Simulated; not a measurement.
# Rb2Co2Br4, PBE: a self-consistent calculation at fixed positions

Program: an electronic-structure code (development build), plane waves with its own PAW datasets. The cell is a known structure type with other elements put in, at an estimated volume. It was generated, and needn't be a real material.

## Input

Lengths are in Å, energies in eV and positions fractional. Keys for the starting density, mixing and convergence are left out.

```yaml
crystal:
  lattice:
    - [0.0, 4.486497, 0.0]
    - [9.753893, -2.243248, 0.0]
    - [0.0, 0.0, -5.831455]
  atoms:
    - { symbol: Rb, position: [0.583, 0.166, 0.75] }
    - { symbol: Rb, position: [0.417, 0.834, 0.25] }
    - { symbol: Co, position: [0.2, 0.4, 0.25] }
    - { symbol: Co, position: [0.8, 0.6, 0.75] }
    - { symbol: Br, position: [0.929, 0.858, 0.75] }
    - { symbol: Br, position: [0.071, 0.142, 0.25] }
    - { symbol: Br, position: [0.22, 0.44, 0.75] }
    - { symbol: Br, position: [0.78, 0.56, 0.25] }
kpoints:
  mp_grid: { grid: [4, 2, 3], shift: [0.5, 0.5, 0.0] }
magnetization:
  spin_polarized: false
scf:
  occupations: { method: fermi_dirac }
  lower_state_search: "off"
hamiltonian:
  pseudopotentials: { kind: paw }
  xc: pbe
basis:
  ecutwfc: 420
```

## Result

- Free energy: -27923.0456 eV per cell, -3490.3807 eV per atom (its zero depends on the PAW datasets)
- Energy extrapolated to zero smearing: -27922.7581 eV per cell
- Valence electrons: 80
- k-points at the start of the run: 8
- Spin: not polarised

Electrons near each atom are the smooth valence density's integral over a sphere (radii in Å: Rb 1.40, Co 1.39, Br 1.40). The spheres may overlap, only waves up to 11 Å⁻¹ are summed, and the values aren't ionic charges.

| Atom | Electrons |
|---|---|
| Rb 1 | 7.44 |
| Rb 2 | 7.44 |
| Co 3 | 16.03 |
| Co 4 | 16.03 |
| Br 5 | 6.09 |
| Br 6 | 6.09 |
| Br 7 | 6.02 |
| Br 8 | 6.02 |

Long-wave Fourier components of the smooth valence density, as its integral over the cell times exp(-iG·r), in electrons:

| h k l | d, Å | Re | Im |
|---|---|---|---|
| 0 1 0 | 9.754 | -22.3 | 0.00 |
| 0 1 1 | 5.005 | -10.9 | 0.00 |
| 0 1 -1 | 5.005 | 10.9 | 0.00 |
| 0 2 0 | 4.877 | 8.09 | 0.00 |
| 1 0 0 | 4.372 | 8.93 | 0.00 |
| 1 -1 0 | 4.372 | 8.93 | 0.00 |
| 0 2 1 | 3.741 | 22.1 | 0.00 |
| 0 2 -1 | 3.741 | -22.1 | 0.00 |
| 1 1 0 | 3.693 | -24.7 | 0.00 |
| 1 -2 0 | 3.693 | -24.7 | 0.00 |
| 1 0 1 | 3.498 | -26.6 | 0.00 |
| 1 0 -1 | 3.498 | 26.6 | 0.00 |
| 1 -1 1 | 3.498 | 26.6 | 0.00 |
| 1 -1 -1 | 3.498 | -26.6 | 0.00 |

This state isn't known to be the ground state.
